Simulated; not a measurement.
# PbNb, r2SCAN0: a self-consistent calculation at fixed positions

Program: an electronic-structure code (development build), plane waves with its own PAW datasets. The cell is a known structure type with other elements put in, at an estimated volume. It was generated, and needn't be a real material.

## Input

Lengths are in Å, energies in eV and positions fractional. Keys for the starting density, mixing and convergence are left out.

```yaml
crystal:
  lattice:
    - [0.0, 2.870812, 2.870812]
    - [2.870812, 0.0, 2.870812]
    - [2.870812, 2.870812, 0.0]
  atoms:
    - { symbol: Pb, position: [0.0, 0.0, 0.0] }
    - { symbol: Nb, position: [0.5, 0.5, 0.5], spin: 1.0 }
kpoints:
  mp_grid: { grid: [5, 5, 5], shift: [0, 0, 0] }
magnetization:
  spin_polarized: true
scf:
  occupations: { method: fermi_dirac }
hamiltonian:
  pseudopotentials: { kind: paw }
  xc: r2scan0
basis:
  ecutwfc: 500
```

## Result

- Free energy: -16479.5112 eV per cell, -8239.7556 eV per atom (its zero depends on the PAW datasets)
- Energy extrapolated to zero smearing: -16479.5085 eV per cell
- Valence electrons: 27
- k-points at the start of the run: 10
- Spin: collinear
- Total spin moment of the cell: about 1.0 μB

Electrons near each atom are the smooth valence density's integral over a sphere (radii in Å: Pb 1.40, Nb 1.40). The spheres may overlap, only waves up to 11 Å⁻¹ are summed, and the values aren't ionic charges. The spin moments are the program's own, from other spheres that don't overlap.

| Atom | Electrons | Spin moment, μB |
|---|---|---|
| Pb 1 | 12.39 | -0.05 |
| Nb 2 | 11.14 | 0.89 |

Long-wave Fourier components of the smooth valence density, as its integral over the cell times exp(-iG·r), in electrons:

| h k l | d, Å | Re | Im |
|---|---|---|---|
| 0 0 1 | 3.315 | 0.87 | 0.00 |
| 0 1 0 | 3.315 | 0.87 | 0.00 |
| 1 0 0 | 3.315 | 0.87 | 0.00 |
| 1 1 1 | 3.315 | 0.87 | 0.00 |
| 0 1 1 | 2.871 | 13.5 | 0.00 |
| 1 0 1 | 2.871 | 13.5 | 0.00 |
| 1 1 0 | 2.871 | 13.5 | 0.00 |
| 1 2 1 | 2.030 | 8.20 | 0.00 |
| 2 1 1 | 2.030 | 8.18 | 0.00 |
| 0 1 -1 | 2.030 | 8.18 | 0.00 |
| 1 0 -1 | 2.030 | 8.20 | 0.00 |
| 1 1 2 | 2.030 | 8.20 | 0.00 |
| 1 -1 0 | 2.030 | 8.20 | 0.00 |
| 0 1 2 | 1.731 | 0.32 | 0.00 |

This state isn't known to be the ground state.
